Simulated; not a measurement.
# Gd2Hg2, r2SCAN: a self-consistent calculation at fixed positions

Program: an electronic-structure code (development build), plane waves with its own PAW datasets. The cell matches entry 1523855 of the Crystallography Open Database, at 0.989 times its volume per atom.

## Input

Lengths are in Å, energies in eV and positions fractional. Keys for the starting density, mixing and convergence are left out.

```yaml
crystal:
  lattice:
    - [3.705201, 0.0, 3.705201]
    - [0.0, 3.705201, 0.0]
    - [3.705201, 0.0, -3.705201]
  atoms:
    - { symbol: Gd, position: [0.0, 0.0, 0.0], spin: 7.0 }
    - { symbol: Gd, position: [0.5, 0.0, 0.5], spin: 7.0 }
    - { symbol: Hg, position: [0.0, 0.5, 0.5], spin: 0.0 }
    - { symbol: Hg, position: [0.5, 0.5, 0.0], spin: 0.0 }
kpoints:
  mp_grid: { grid: [4, 5, 4], shift: [0.0, 0.5, 0.0] }
magnetization:
  spin_polarized: true
scf:
  occupations: { method: cold, width: 0.0306 }
hamiltonian:
  pseudopotentials: { kind: paw }
  xc: r2scan
basis:
  ecutwfc: 500
```

## Result

- Free energy: -46350.2747 eV per cell, -11587.5687 eV per atom (its zero depends on the PAW datasets)
- Energy extrapolated to zero smearing: -46350.2743 eV per cell
- Valence electrons: 76
- k-points at the start of the run: 18
- Spin: collinear
- Total spin moment of the cell: about 15.6 μB

Electrons near each atom are the smooth valence density's integral over a sphere (radii in Å: Gd 1.40, Hg 1.40). The spheres may overlap, only waves up to 11 Å⁻¹ are summed, and the values aren't ionic charges. The spin moments are the program's own, from other spheres that don't overlap.

| Atom | Electrons | Spin moment, μB |
|---|---|---|
| Gd 1 | 15.68 | 7.36 |
| Gd 2 | 15.68 | 7.36 |
| Hg 3 | 18.71 | 0.05 |
| Hg 4 | 18.71 | 0.05 |

Long-wave Fourier components of the smooth valence density, as its integral over the cell times exp(-iG·r), in electrons:

| h k l | d, Å | Re | Im |
|---|---|---|---|
| 0 1 0 | 3.705 | -4.85 | 0.00 |
| 1 0 1 | 3.705 | -4.84 | 0.00 |
| 1 0 -1 | 3.705 | -4.84 | 0.00 |
| 0 0 2 | 2.620 | 40.2 | 0.00 |
| 1 1 1 | 2.620 | 40.2 | 0.00 |
| 1 1 -1 | 2.620 | 40.2 | 0.00 |
| 1 -1 1 | 2.620 | 40.2 | 0.00 |
| 1 -1 -1 | 2.620 | 40.2 | 0.00 |
| 2 0 0 | 2.620 | 40.2 | 0.00 |
| 0 1 2 | 2.139 | -2.58 | 0.00 |
| 0 1 -2 | 2.139 | -2.58 | 0.00 |
| 2 1 0 | 2.139 | -2.58 | 0.00 |
| 2 -1 0 | 2.139 | -2.58 | 0.00 |
| 0 2 0 | 1.853 | 25.1 | 0.00 |

This state isn't known to be the ground state.
